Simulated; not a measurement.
# SbFCa3, r2SCAN: a self-consistent calculation at fixed positions

Program: an electronic-structure code (development build), plane waves with its own PAW datasets. The cell is a known structure type with other elements put in, at an estimated volume. It was generated, and needn't be a real material.

## Input

Lengths are in Å, energies in eV and positions fractional. Keys for the starting density, mixing and convergence are left out.

```yaml
crystal:
  lattice:
    - [4.934722, 0.0, 0.0]
    - [0.0, 4.934722, 0.0]
    - [0.0, 0.0, 4.934722]
  atoms:
    - { symbol: Sb, position: [0.5, 0.5, 0.5] }
    - { symbol: F, position: [0.0, 0.0, 0.0] }
    - { symbol: Ca, position: [0.0, 0.5, 0.5] }
    - { symbol: Ca, position: [0.5, 0.0, 0.5] }
    - { symbol: Ca, position: [0.5, 0.5, 0.0] }
kpoints:
  mp_grid: { grid: [4, 4, 4], shift: [0.5, 0.5, 0.5] }
magnetization:
  spin_polarized: false
scf:
  occupations: { method: gaussian, width: 0.0167 }
  lower_state_search: "off"
hamiltonian:
  pseudopotentials: { kind: paw }
  xc: r2scan
basis:
  ecutwfc: 500
```

## Result

- Free energy: -12768.3275 eV per cell, -2553.6655 eV per atom (its zero depends on the PAW datasets)
- Energy extrapolated to zero smearing: -12768.3263 eV per cell
- Valence electrons: 52
- k-points at the start of the run: 4
- Spin: not polarised

Electrons near each atom are the smooth valence density's integral over a sphere (radii in Å: Sb 1.40, F 0.96, Ca 1.40). The spheres may overlap, only waves up to 11 Å⁻¹ are summed, and the values aren't ionic charges.

| Atom | Electrons |
|---|---|
| Sb 1 | 14.18 |
| F 2 | 6.58 |
| Ca 3 | 8.87 |
| Ca 4 | 8.87 |
| Ca 5 | 8.87 |

Long-wave Fourier components of the smooth valence density, as its integral over the cell times exp(-iG·r), in electrons:

| h k l | d, Å | Re | Im |
|---|---|---|---|
| 0 0 1 | 4.935 | -13.4 | 0.00 |
| 0 1 0 | 4.935 | -13.4 | 0.00 |
| 1 0 0 | 4.935 | -13.4 | 0.00 |
| 0 1 1 | 3.489 | 9.98 | 0.00 |
| 0 1 -1 | 3.489 | 9.98 | 0.00 |
| 1 0 1 | 3.489 | 9.98 | 0.00 |
| 1 0 -1 | 3.489 | 9.98 | 0.00 |
| 1 1 0 | 3.489 | 9.98 | 0.00 |
| 1 -1 0 | 3.489 | 9.98 | 0.00 |
| 1 1 1 | 2.849 | 13.0 | 0.00 |
| 1 1 -1 | 2.849 | 13.0 | 0.00 |
| 1 -1 1 | 2.849 | 13.0 | 0.00 |
| 1 -1 -1 | 2.849 | 13.0 | 0.00 |
| 0 0 2 | 2.467 | 26.3 | 0.00 |

This state isn't known to be the ground state.
